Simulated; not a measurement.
# Ru4SnIn, PBE: a self-consistent calculation at fixed positions

Program: an electronic-structure code (development build), plane waves with its own PAW datasets. The cell is a crystal's, with a point defect. It was generated, and needn't be a real material.

## Input

Lengths are in Å, energies in eV and positions fractional. Keys for the starting density, mixing and convergence are left out.

```yaml
crystal:
  lattice:
    - [0.092347, 3.81713, 4.144632]
    - [3.751811, 0.113246, 4.123733]
    - [3.676546, 3.720967, 0.18851]
  atoms:
    - { symbol: Ru, position: [0.594773, 0.629636, 0.628024] }
    - { symbol: Ru, position: [0.121598, 0.617281, 0.652269] }
    - { symbol: Ru, position: [0.585915, 0.611084, 0.148379] }
    - { symbol: Ru, position: [0.711121, 0.117804, 0.574217] }
    - { symbol: Sn, position: [0.971968, 0.034946, 0.026197] }
    - { symbol: In, position: [0.251182, 0.28856, 0.231432] }
kpoints:
  mp_grid: { grid: [4, 4, 4], shift: [0.0, 0.0, 0.5] }
magnetization:
  spin_polarized: false
scf:
  occupations: { method: fermi_dirac }
  lower_state_search: "off"
hamiltonian:
  pseudopotentials: { kind: paw }
  xc: pbe
basis:
  ecutwfc: 420
```

## Result

- Free energy: -35133.8683 eV per cell, -5855.6447 eV per atom (its zero depends on the PAW datasets)
- Energy extrapolated to zero smearing: -35133.7354 eV per cell
- Valence electrons: 91
- k-points at the start of the run: 32
- Spin: not polarised

Electrons near each atom are the smooth valence density's integral over a sphere (radii in Å: Ru 1.40, Sn 1.40, In 1.40). The spheres may overlap, only waves up to 11 Å⁻¹ are summed, and the values aren't ionic charges.

| Atom | Electrons |
|---|---|
| Ru 1 | 15.06 |
| Ru 2 | 15.17 |
| Ru 3 | 15.19 |
| Ru 4 | 15.25 |
| Sn 5 | 12.22 |
| In 6 | 11.40 |

Long-wave Fourier components of the smooth valence density, as its integral over the cell times exp(-iG·r), in electrons:

| h k l | d, Å | Re | Im |
|---|---|---|---|
| 1 1 1 | 4.528 | -7.97 | -7.90 |
| 1 0 0 | 4.388 | -4.75 | 8.93 |
| 0 1 0 | 4.360 | -10.2 | 5.25 |
| 0 0 1 | 4.252 | -7.94 | 3.28 |
| 1 1 0 | 4.032 | 11.7 | 1.21 |
| 1 0 1 | 3.708 | 0.76 | -0.63 |
| 0 1 1 | 3.666 | -5.26 | -3.11 |
| 2 1 1 | 2.806 | 12.1 | -5.64 |
| 1 2 1 | 2.773 | 13.1 | -3.65 |
| 0 1 -1 | 2.659 | 13.8 | -0.68 |
| 1 0 -1 | 2.656 | 11.0 | -8.01 |
| 1 1 2 | 2.611 | 12.8 | -5.07 |
| 1 -1 0 | 2.603 | 14.0 | 12.2 |
| 2 2 1 | 2.460 | 9.79 | -22.4 |

This state isn't known to be the ground state.
